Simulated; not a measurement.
# Tm2Yb2F8, r2SCAN: a self-consistent calculation at fixed positions

Program: an electronic-structure code (development build), plane waves with its own PAW datasets. The cell is a known structure type with other elements put in, at an estimated volume. It was generated, and needn't be a real material.

## Input

Lengths are in Å, energies in eV and positions fractional. Keys for the starting density, mixing and convergence are left out.

```yaml
crystal:
  lattice:
    - [0.0, 5.386711, 0.0]
    - [5.386711, 0.0, 0.0]
    - [2.693355, 2.693355, -5.555128]
  atoms:
    - { symbol: Tm, position: [0.375, 0.125, 0.75] }
    - { symbol: Tm, position: [0.625, 0.875, 0.25] }
    - { symbol: Yb, position: [0.875, 0.625, 0.75] }
    - { symbol: Yb, position: [0.125, 0.375, 0.25] }
    - { symbol: F, position: [0.8725, 0.673, 0.0872] }
    - { symbol: F, position: [0.173, 0.0403, 0.5872] }
    - { symbol: F, position: [0.5403, 0.2398, 0.0872] }
    - { symbol: F, position: [0.7398, 0.3725, 0.5872] }
    - { symbol: F, position: [0.1275, 0.327, 0.9128] }
    - { symbol: F, position: [0.827, 0.9597, 0.4128] }
    - { symbol: F, position: [0.4597, 0.7602, 0.9128] }
    - { symbol: F, position: [0.2602, 0.6275, 0.4128] }
kpoints:
  mp_grid: { grid: [4, 4, 3], shift: [0.0, 0.0, 0.5] }
magnetization:
  spin_polarized: false
scf:
  occupations: { method: fermi_dirac }
  lower_state_search: standard
hamiltonian:
  pseudopotentials: { kind: paw }
  xc: r2scan
basis:
  ecutwfc: 500
```

## Result

- Free energy: -59955.1113 eV per cell, -4996.2593 eV per atom (its zero depends on the PAW datasets)
- Energy extrapolated to zero smearing: -59954.7837 eV per cell
- Valence electrons: 150
- k-points at the start of the run: 26
- Spin: not polarised

Electrons near each atom are the smooth valence density's integral over a sphere (radii in Å: Tm 1.40, Yb 1.40, F 0.96). The spheres may overlap, only waves up to 11 Å⁻¹ are summed, and the values aren't ionic charges.

| Atom | Electrons |
|---|---|
| Tm 1 | 21.73 |
| Tm 2 | 21.73 |
| Yb 3 | 22.20 |
| Yb 4 | 22.20 |
| F 5 | 6.83 |
| F 6 | 6.83 |
| F 7 | 6.83 |
| F 8 | 6.83 |
| F 9 | 6.83 |
| F 10 | 6.83 |
| F 11 | 6.83 |
| F 12 | 6.83 |

Long-wave Fourier components of the smooth valence density, as its integral over the cell times exp(-iG·r), in electrons:

| h k l | d, Å | Re | Im |
|---|---|---|---|
| 0 1 0 | 4.847 | -2.83 | 0.00 |
| 0 1 1 | 4.847 | -2.83 | 0.00 |
| 1 0 0 | 4.847 | 2.83 | 0.00 |
| 1 0 1 | 4.847 | -2.83 | 0.00 |
| 1 1 0 | 3.141 | -64.3 | 0.00 |
| 1 1 2 | 3.141 | 64.3 | 0.00 |
| 1 -1 1 | 3.141 | 64.3 | 0.00 |
| 1 -1 -1 | 3.141 | -64.3 | 0.00 |
| 0 1 2 | 3.052 | -10.5 | 0.00 |
| 0 1 -1 | 3.052 | -10.5 | 0.00 |
| 1 0 2 | 3.052 | 10.5 | 0.00 |
| 1 0 -1 | 3.052 | -10.5 | 0.00 |
| 0 0 2 | 2.778 | -42.8 | 0.00 |
| 0 2 1 | 2.693 | 31.7 | 0.00 |

This state isn't known to be the ground state.
